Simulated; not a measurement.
# Cs2AuC2, r2SCAN: a self-consistent calculation at fixed positions

Program: an electronic-structure code (development build), plane waves with its own PAW datasets. The cell is a known structure type with other elements put in, then strained and with its atoms displaced. It was generated, and needn't be a real material.

## Input

Lengths are in Å, energies in eV and positions fractional. Keys for the starting density, mixing and convergence are left out.

```yaml
crystal:
  lattice:
    - [2.76407, 4.702762, -0.065805]
    - [-2.81481, 4.732057, -0.013873]
    - [-0.048922, -0.043335, 5.166246]
  atoms:
    - { symbol: Cs, position: [0.328399, 0.332169, 0.264477] }
    - { symbol: Cs, position: [0.655249, 0.693169, 0.723444] }
    - { symbol: Au, position: [0.992615, 0.011813, 0.001556] }
    - { symbol: C, position: [0.022581, 0.982141, 0.402091] }
    - { symbol: C, position: [0.983421, 0.022037, 0.624302] }
kpoints:
  mp_grid: { grid: [4, 4, 4], shift: [0.0, 0.5, 0.5] }
magnetization:
  spin_polarized: false
scf:
  occupations: { method: fermi_dirac }
  lower_state_search: "off"
hamiltonian:
  pseudopotentials: { kind: paw }
  xc: r2scan
basis:
  ecutwfc: 500
```

## Result

- Free energy: -25037.4269 eV per cell, -5007.4854 eV per atom (its zero depends on the PAW datasets)
- Energy extrapolated to zero smearing: -25037.3744 eV per cell
- Valence electrons: 45
- k-points at the start of the run: 32
- Spin: not polarised

Electrons near each atom are the smooth valence density's integral over a sphere (radii in Å: Cs 1.40, Au 1.40, C 1.06). The spheres may overlap, only waves up to 11 Å⁻¹ are summed, and the values aren't ionic charges.

| Atom | Electrons |
|---|---|
| Cs 1 | 6.71 |
| Cs 2 | 6.72 |
| Au 3 | 18.19 |
| C 4 | 4.51 |
| C 5 | 4.60 |

Long-wave Fourier components of the smooth valence density, as its integral over the cell times exp(-iG·r), in electrons:

| h k l | d, Å | Re | Im |
|---|---|---|---|
| 0 0 1 | 5.165 | 9.30 | 0.20 |
| 0 1 0 | 4.824 | 17.5 | -0.86 |
| 1 0 0 | 4.779 | 16.4 | 0.31 |
| 1 1 0 | 4.717 | 16.0 | -0.48 |
| 1 0 -1 | 3.552 | 16.9 | 0.61 |
| 0 1 1 | 3.539 | 2.76 | -0.49 |
| 1 1 -1 | 3.513 | 3.09 | -0.06 |
| 0 1 -1 | 3.512 | 16.1 | -2.07 |
| 1 0 1 | 3.465 | 2.51 | 0.41 |
| 1 1 1 | 3.454 | 15.9 | 0.05 |
| 1 -1 0 | 2.789 | 19.8 | 1.92 |
| 1 2 0 | 2.752 | 19.6 | -1.79 |
| 2 1 0 | 2.727 | 19.4 | 0.09 |
| 0 0 2 | 2.583 | 6.94 | -0.60 |

This state isn't known to be the ground state.
